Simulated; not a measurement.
# Os2As4, r2SCAN: a self-consistent calculation at fixed positions

Program: an electronic-structure code (development build), plane waves with its own PAW datasets. The cell is disordered. It was generated, and needn't be a real material.

## Input

Lengths are in Å, energies in eV and positions fractional. Keys for the starting density, mixing and convergence are left out.

```yaml
crystal:
  lattice:
    - [4.696027, -1.304664, -0.618798]
    - [0.484322, 3.527555, 3.32437]
    - [-0.102331, -4.544824, 1.93185]
  atoms:
    - { symbol: Os, position: [0.028346, 0.205183, 0.739475] }
    - { symbol: Os, position: [0.523512, 0.509633, 0.161285] }
    - { symbol: As, position: [0.855077, 0.010079, 0.181206] }
    - { symbol: As, position: [0.343434, 0.000152, 0.213817] }
    - { symbol: As, position: [0.010068, 0.624036, 0.357086] }
    - { symbol: As, position: [0.610061, 0.398126, 0.608708] }
kpoints:
  mp_grid: { grid: [4, 4, 4], shift: [0.5, 0.0, 0.5] }
magnetization:
  spin_polarized: false
scf:
  occupations: { method: fermi_dirac, width: 0.08 }
  lower_state_search: "off"
hamiltonian:
  pseudopotentials: { kind: paw }
  xc: r2scan
basis:
  ecutwfc: 500
```

## Result

- Free energy: -42247.4045 eV per cell, -7041.2341 eV per atom (its zero depends on the PAW datasets)
- Energy extrapolated to zero smearing: -42247.3659 eV per cell
- Valence electrons: 92
- k-points at the start of the run: 32
- Spin: not polarised

Electrons near each atom are the smooth valence density's integral over a sphere (radii in Å: Os 1.40, As 1.40). The spheres may overlap, only waves up to 11 Å⁻¹ are summed, and the values aren't ionic charges.

| Atom | Electrons |
|---|---|
| Os 1 | 14.68 |
| Os 2 | 14.96 |
| As 3 | 14.41 |
| As 4 | 14.51 |
| As 5 | 14.37 |
| As 6 | 14.40 |

Long-wave Fourier components of the smooth valence density, as the integral over the cell of the density times exp(-iG·r), in electrons:

| h k l | d, Å | Re | Im |
|---|---|---|---|
| 1 0 0 | 4.799 | 3.51 | 6.26 |
| 0 0 1 | 4.495 | -3.60 | -23.0 |
| 0 1 0 | 4.426 | -2.84 | -10.4 |
| 0 1 -1 | 4.011 | -8.08 | 9.46 |
| 1 0 1 | 3.483 | -7.82 | 2.51 |
| 1 -1 0 | 3.478 | 9.48 | -9.42 |
| 1 -1 1 | 3.464 | -0.10 | 17.4 |
| 1 0 -1 | 3.110 | -1.72 | -6.44 |
| 1 1 0 | 3.068 | 14.6 | -4.94 |
| 1 1 -1 | 2.797 | -9.10 | -7.52 |
| 0 1 1 | 2.683 | 27.6 | -7.10 |
| 0 1 -2 | 2.409 | -0.39 | 7.91 |
| 2 0 0 | 2.400 | 17.7 | 2.23 |
| 0 2 -1 | 2.377 | 17.2 | 24.1 |

This state isn't known to be the ground state.
